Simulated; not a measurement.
# Ge2Nd2Co2, a composed functional: a self-consistent calculation at fixed positions

Program: an electronic-structure code (development build), plane waves with its own PAW datasets. The cell matches entry 1528195 of the Crystallography Open Database, at 0.980 times its volume per atom.

## Input

Lengths are in Å, energies in eV and positions fractional. Keys for the starting density, mixing and convergence are left out.

```yaml
crystal:
  lattice:
    - [4.112388, 0.0, 0.0]
    - [0.0, 4.112388, 0.0]
    - [0.0, 0.0, 6.739747]
  atoms:
    - { symbol: Ge, position: [0.0, 0.5, 0.81] }
    - { symbol: Ge, position: [0.5, 0.0, 0.19] }
    - { symbol: Nd, position: [0.0, 0.5, 0.31] }
    - { symbol: Nd, position: [0.5, 0.0, 0.69] }
    - { symbol: Co, position: [0.0, 0.0, 0.0] }
    - { symbol: Co, position: [0.5, 0.5, 0.0] }
kpoints:
  mp_grid: { grid: [3, 3, 2], shift: [0, 0, 0] }
magnetization:
  spin_polarized: false
scf:
  occupations: { method: fermi_dirac }
hamiltonian:
  pseudopotentials: { kind: paw }
  xc:
    exchange: pbe
    correlation: pbe
    exx: { coeff: 0.232, omega: 0.226 }
basis:
  ecutwfc: 420
```

## Result

The hybrid ran on the mesh above. Its free energy and density were then corrected to a 5×5×3 mesh, by adding the change that a PBE run showed between the two meshes.

- Free energy: -33502.8219 eV per cell, -5583.8036 eV per atom (its zero depends on the PAW datasets)
- Valence electrons: 90
- Spin: not polarised

Electrons near each atom are the smooth valence density's integral over a sphere (radii in Å: Ge 1.40, Nd 1.40, Co 1.39). The spheres may overlap, only waves up to 11 Å⁻¹ are summed, and the values aren't ionic charges.

| Atom | Electrons |
|---|---|
| Ge 1 | 13.25 |
| Ge 2 | 13.25 |
| Nd 3 | 11.61 |
| Nd 4 | 11.61 |
| Co 5 | 16.93 |
| Co 6 | 16.93 |

Long-wave Fourier components of the smooth valence density, as its integral over the cell times exp(-iG·r), in electrons:

| h k l | d, Å | Re | Im |
|---|---|---|---|
| 0 0 1 | 6.740 | 32.7 | 0.00 |
| 0 1 1 | 3.510 | 0.01 | -5.10 |
| 0 1 -1 | 3.510 | 0.00 | 5.10 |
| 1 0 1 | 3.510 | 0.01 | 5.10 |
| 1 0 -1 | 3.510 | 0.00 | -5.10 |
| 0 0 2 | 3.370 | 0.44 | 0.00 |
| 1 1 0 | 2.908 | -6.53 | 0.00 |
| 1 -1 0 | 2.908 | -6.52 | -0.02 |
| 1 1 1 | 2.670 | 21.2 | 0.00 |
| 1 1 -1 | 2.670 | 21.2 | 0.00 |
| 1 -1 1 | 2.670 | 21.2 | 0.02 |
| 1 -1 -1 | 2.670 | 21.2 | 0.02 |
| 0 1 2 | 2.607 | 0.03 | -19.4 |
| 0 1 -2 | 2.607 | 0.02 | 19.4 |

This state isn't known to be the ground state.
